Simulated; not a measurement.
# Hg2Mn2, r2SCAN: a self-consistent calculation at fixed positions

Program: an electronic-structure code (development build), plane waves with its own PAW datasets. The cell is a slab in vacuum. It was generated, and needn't be a real material.

## Input

Lengths are in Å, energies in eV and positions fractional. Keys for the starting density, mixing and convergence are left out.

```yaml
crystal:
  lattice:
    - [3.348824, 0.0, 0.0]
    - [0.052569, -3.280492, 0.0]
    - [0.0, 0.0, 19.390021]
  atoms:
    - { symbol: Hg, position: [0.989718, 0.025641, 0.044775] }
    - { symbol: Hg, position: [0.06945, 0.944066, 0.213044] }
    - { symbol: Mn, position: [0.550371, 0.453026, 0.130524] }
    - { symbol: Mn, position: [0.622236, 0.45572, 0.296349] }
kpoints:
  mp_grid: { grid: [5, 6, 1], shift: [0.5, 0.5, 0.0] }
magnetization:
  spin_polarized: false
scf:
  occupations: { method: fermi_dirac, width: 0.0206 }
  lower_state_search: "off"
hamiltonian:
  pseudopotentials: { kind: paw }
  xc: r2scan
basis:
  ecutwfc: 500
```

## Result

- Free energy: -35455.4844 eV per cell, -8863.8711 eV per atom (its zero depends on the PAW datasets)
- Energy extrapolated to zero smearing: -35455.4750 eV per cell
- Valence electrons: 70
- k-points at the start of the run: 15
- Spin: not polarised

Electrons near each atom are the smooth valence density's integral over a sphere (radii in Å: Hg 1.40, Mn 1.40). The spheres may overlap, only waves up to 11 Å⁻¹ are summed, and the values aren't ionic charges.

| Atom | Electrons |
|---|---|
| Hg 1 | 18.57 |
| Hg 2 | 18.71 |
| Mn 3 | 14.14 |
| Mn 4 | 13.90 |

Long-wave Fourier components of the smooth valence density, as its integral over the cell times exp(-iG·r), in electrons:

| h k l | d, Å | Re | Im |
|---|---|---|---|
| 0 0 1 | 19.390 | 29.4 | -49.8 |
| 0 0 2 | 9.695 | -14.0 | -25.1 |
| 0 0 3 | 6.463 | 0.24 | 0.56 |
| 0 0 4 | 4.848 | 9.40 | -11.7 |
| 0 0 5 | 3.878 | -2.53 | -12.4 |
| 1 0 0 | 3.348 | 7.54 | 6.19 |
| 1 0 1 | 3.300 | 15.2 | -0.78 |
| 1 0 -1 | 3.300 | 6.31 | 0.28 |
| 0 1 0 | 3.280 | 4.95 | -3.70 |
| 0 1 1 | 3.235 | 9.96 | -0.63 |
| 0 1 -1 | 3.235 | 12.5 | -4.05 |
| 0 0 6 | 3.232 | 0.19 | -4.88 |
| 1 0 2 | 3.165 | 4.84 | -7.00 |
| 1 0 -2 | 3.165 | 10.2 | 5.44 |

This state isn't known to be the ground state.
